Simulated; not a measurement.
# Pd4As4S4, a composed functional: a self-consistent calculation at fixed positions

Program: an electronic-structure code (development build), plane waves with its own PAW datasets. The cell matches entry 9012262 of the Crystallography Open Database, at 1.011 times its volume per atom.

## Input

Lengths are in Å, energies in eV and positions fractional. Keys for the starting density, mixing and convergence are left out.

```yaml
crystal:
  lattice:
    - [5.973181, 0.0, 0.0]
    - [0.0, 5.973181, 0.0]
    - [0.0, 0.0, 5.973181]
  atoms:
    - { symbol: Pd, position: [0.9997, 0.9997, 0.9997] }
    - { symbol: Pd, position: [0.5003, 0.0003, 0.4997] }
    - { symbol: Pd, position: [0.4997, 0.5003, 0.0003] }
    - { symbol: Pd, position: [0.0003, 0.4997, 0.5003] }
    - { symbol: As, position: [0.6129, 0.6129, 0.6129] }
    - { symbol: As, position: [0.8871, 0.3871, 0.1129] }
    - { symbol: As, position: [0.1129, 0.8871, 0.3871] }
    - { symbol: As, position: [0.3871, 0.1129, 0.8871] }
    - { symbol: S, position: [0.3919, 0.3919, 0.3919] }
    - { symbol: S, position: [0.1081, 0.6081, 0.8919] }
    - { symbol: S, position: [0.8919, 0.1081, 0.6081] }
    - { symbol: S, position: [0.6081, 0.8919, 0.1081] }
kpoints:
  mp_grid: { grid: [3, 3, 3], shift: [0.0, 0.0, 0.0] }
magnetization:
  spin_polarized: false
scf:
  occupations: { method: fermi_dirac, width: 0.0313 }
  lower_state_search: "off"
hamiltonian:
  pseudopotentials: { kind: paw }
  xc: { exchange: rpw86, correlation: lyp }
total_charge: -1
basis:
  ecutwfc: 420
```

## Result

- Free energy: -51272.4375 eV per cell, -4272.7031 eV per atom (its zero depends on the PAW datasets)
- Energy extrapolated to zero smearing: -51272.4247 eV per cell
- Valence electrons: 157
- k-points at the start of the run: 4
- Spin: not polarised

Electrons near each atom are the smooth valence density's integral over a sphere (radii in Å: Pd 1.40, As 1.40, S 1.32). The spheres may overlap, only waves up to 11 Å⁻¹ are summed, and the values aren't ionic charges.

| Atom | Electrons |
|---|---|
| Pd 1 | 17.53 |
| Pd 2 | 17.53 |
| Pd 3 | 17.53 |
| Pd 4 | 17.53 |
| As 5 | 14.25 |
| As 6 | 14.25 |
| As 7 | 14.25 |
| As 8 | 14.25 |
| S 9 | 5.51 |
| S 10 | 5.51 |
| S 11 | 5.51 |
| S 12 | 5.51 |

Long-wave Fourier components of the smooth valence density, as its integral over the cell times exp(-iG·r), in electrons:

| h k l | d, Å | Re | Im |
|---|---|---|---|
| 0 1 1 | 4.224 | 0.00 | -15.9 |
| 0 1 -1 | 4.224 | 0.00 | -15.9 |
| 1 0 1 | 4.224 | 0.00 | -15.9 |
| 1 0 -1 | 4.224 | 0.00 | 15.9 |
| 1 1 0 | 4.224 | 0.00 | -15.9 |
| 1 -1 0 | 4.224 | 0.00 | -15.9 |
| 1 1 1 | 3.449 | 26.3 | -8.86 |
| 1 1 -1 | 3.449 | 26.3 | 8.86 |
| 1 -1 1 | 3.449 | 26.3 | 8.86 |
| 1 -1 -1 | 3.449 | 26.3 | -8.86 |
| 0 0 2 | 2.987 | 54.8 | 0.00 |
| 0 2 0 | 2.987 | 54.8 | 0.00 |
| 2 0 0 | 2.987 | 54.8 | 0.00 |
| 0 1 2 | 2.671 | 0.00 | 21.3 |

This state isn't known to be the ground state.
